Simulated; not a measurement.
# Bi4O6Hg, PBE: a self-consistent calculation at fixed positions

Program: an electronic-structure code (development build), plane waves with its own PAW datasets. The cell is a crystal's, with a point defect. It was generated, and needn't be a real material.

## Input

Lengths are in Å, energies in eV and positions fractional. Keys for the starting density, mixing and convergence are left out.

```yaml
crystal:
  lattice:
    - [5.775817, -0.098492, 0.073535]
    - [-0.098492, 5.83606, 0.100092]
    - [0.073535, 0.100092, 5.836182]
  atoms:
    - { symbol: Bi, position: [0.739799, 0.735885, 0.750379] }
    - { symbol: Bi, position: [0.752861, 0.261142, 0.270169] }
    - { symbol: Bi, position: [0.24871, 0.238148, 0.749964] }
    - { symbol: Bi, position: [0.264723, 0.766591, 0.224843] }
    - { symbol: O, position: [0.994761, 0.501336, 0.501016] }
    - { symbol: O, position: [0.995496, 0.506373, 0.00598] }
    - { symbol: O, position: [0.502599, 0.981093, 0.486125] }
    - { symbol: O, position: [0.999876, 0.992474, 0.495174] }
    - { symbol: O, position: [0.507246, 0.00315, 0.997087] }
    - { symbol: O, position: [0.496824, 0.499229, 0.018234] }
    - { symbol: Hg, position: [0.766255, 0.223624, 0.724045] }
kpoints:
  mp_grid: { grid: [3, 3, 3], shift: [0.5, 0.0, 0.0] }
magnetization:
  spin_polarized: false
scf:
  occupations: { method: fermi_dirac }
  lower_state_search: "off"
hamiltonian:
  pseudopotentials: { kind: paw }
  xc: pbe
basis:
  ecutwfc: 420
```

## Result

- Free energy: -66794.7504 eV per cell, -6072.2500 eV per atom (its zero depends on the PAW datasets)
- Energy extrapolated to zero smearing: -66794.7059 eV per cell
- Valence electrons: 116
- k-points at the start of the run: 14
- Spin: not polarised

Electrons near each atom are the smooth valence density's integral over a sphere (radii in Å: Bi 1.40, O 0.95, Hg 1.40). The spheres may overlap, only waves up to 11 Å⁻¹ are summed, and the values aren't ionic charges.

| Atom | Electrons |
|---|---|
| Bi 1 | 12.58 |
| Bi 2 | 12.63 |
| Bi 3 | 12.56 |
| Bi 4 | 12.52 |
| O 5 | 5.52 |
| O 6 | 5.51 |
| O 7 | 5.54 |
| O 8 | 5.53 |
| O 9 | 5.55 |
| O 10 | 5.52 |
| Hg 11 | 18.78 |

Long-wave Fourier components of the smooth valence density, as its integral over the cell times exp(-iG·r), in electrons:

| h k l | d, Å | Re | Im |
|---|---|---|---|
| 0 0 1 | 5.832 | -2.44 | 16.0 |
| 0 1 0 | 5.831 | 3.02 | -16.1 |
| 1 0 0 | 5.772 | 0.20 | 17.8 |
| 0 1 1 | 4.197 | 4.28 | 6.81 |
| 1 -1 0 | 4.175 | -25.3 | 2.56 |
| 1 0 1 | 4.157 | -25.9 | -2.98 |
| 0 1 -1 | 4.053 | -25.4 | 2.24 |
| 1 0 -1 | 4.050 | 3.91 | -7.56 |
| 1 1 0 | 4.033 | 4.59 | -4.07 |
| 1 -1 -1 | 3.405 | 5.14 | -22.7 |
| 1 1 1 | 3.385 | -3.28 | -20.8 |
| 1 -1 1 | 3.385 | -1.45 | 20.9 |
| 1 1 -1 | 3.253 | -0.80 | 21.0 |
| 0 0 2 | 2.916 | -15.1 | -4.56 |

This state isn't known to be the ground state.
